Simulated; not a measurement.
# Zn2Fe4O8, PBE +U: a self-consistent calculation at fixed positions

Program: an electronic-structure code (development build), plane waves with its own PAW datasets. The cell is strained, with displaced atoms. It was generated, and needn't be a real material.

## Input

Lengths are in Å, energies in eV and positions fractional. Keys for the starting density, mixing and convergence are left out.

```yaml
crystal:
  lattice:
    - [-0.001275, 4.303366, 4.308274]
    - [4.293427, 0.002259, 4.304739]
    - [4.301582, 4.307986, -0.005895]
  atoms:
    - { symbol: Zn, position: [0.130651, 0.125445, 0.123042] }
    - { symbol: Zn, position: [0.871412, 0.881575, 0.871757] }
    - { symbol: Fe, position: [0.500582, 0.49735, 0.504247], spin: 4.0 }
    - { symbol: Fe, position: [0.994892, 0.500757, 0.508324], spin: -4.0 }
    - { symbol: Fe, position: [0.500315, 0.507001, 0.990709], spin: 4.0 }
    - { symbol: Fe, position: [0.497912, 0.989815, 0.503166], spin: -4.0 }
    - { symbol: O, position: [0.269263, 0.254122, 0.266137] }
    - { symbol: O, position: [0.292047, 0.735374, 0.739025] }
    - { symbol: O, position: [0.273957, 0.265983, 0.704346] }
    - { symbol: O, position: [0.742179, 0.281066, 0.736298] }
    - { symbol: O, position: [0.716271, 0.268335, 0.260301] }
    - { symbol: O, position: [0.733596, 0.746385, 0.745018] }
    - { symbol: O, position: [0.261587, 0.721738, 0.256027] }
    - { symbol: O, position: [0.740966, 0.735016, 0.288169] }
kpoints:
  mp_grid: { grid: [4, 4, 4], shift: [0.5, 0.0, 0.5] }
magnetization:
  spin_polarized: true
scf:
  occupations: { method: fermi_dirac, width: 0.0601 }
hamiltonian:
  pseudopotentials: { kind: paw }
  xc: pbe
  hubbard: { projectors: atomic, sites: [{ species: Fe, l: d, u_eff: 1.72 }] }
basis:
  ecutwfc: 420
```

## Result

- Free energy: -29093.7045 eV per cell, -2078.1218 eV per atom (its zero depends on the PAW datasets)
- Energy extrapolated to zero smearing: -29093.7043 eV per cell
- Valence electrons: 136
- k-points at the start of the run: 32
- Spin: collinear
- Total spin moment of the cell: about 0.0 μB

Electrons near each atom are the smooth valence density's integral over a sphere (radii in Å: Zn 1.40, Fe 1.40, O 0.95). The spheres may overlap, only waves up to 11 Å⁻¹ are summed, and the values aren't ionic charges. The spin moments are the program's own, from other spheres that don't overlap.

| Atom | Electrons | Spin moment, μB |
|---|---|---|
| Zn 1 | 11.46 | 0.00 |
| Zn 2 | 11.50 | 0.00 |
| Fe 3 | 15.74 | 3.76 |
| Fe 4 | 15.57 | -3.81 |
| Fe 5 | 15.66 | 3.77 |
| Fe 6 | 15.73 | -3.77 |
| O 7 | 5.68 | -0.11 |
| O 8 | 5.71 | 0.08 |
| O 9 | 5.69 | -0.07 |
| O 10 | 5.70 | 0.08 |
| O 11 | 5.66 | 0.12 |
| O 12 | 5.70 | -0.09 |
| O 13 | 5.67 | 0.10 |
| O 14 | 5.69 | -0.12 |

Long-wave Fourier components of the smooth valence density, as the integral over the cell of the density times exp(-iG·r), in electrons:

| h k l | d, Å | Re | Im |
|---|---|---|---|
| 0 0 1 | 4.977 | -17.9 | 2.25 |
| 1 0 0 | 4.970 | -18.9 | 0.40 |
| 1 1 1 | 4.968 | 17.0 | 0.79 |
| 0 1 0 | 4.965 | -17.1 | 1.00 |
| 1 1 0 | 4.309 | -0.02 | -1.78 |
| 1 0 1 | 4.304 | -0.66 | -1.14 |
| 0 1 1 | 4.298 | 0.26 | -0.78 |
| 1 0 -1 | 3.047 | 17.9 | 0.74 |
| 0 1 -1 | 3.046 | 17.8 | 1.29 |
| 2 1 1 | 3.045 | -17.7 | -0.98 |
| 1 1 2 | 3.044 | -17.7 | 0.04 |
| 1 2 1 | 3.040 | -17.4 | 2.91 |
| 1 -1 0 | 3.039 | 17.6 | 0.35 |
| 1 1 -1 | 2.600 | 31.2 | -0.31 |

This state isn't known to be the ground state.
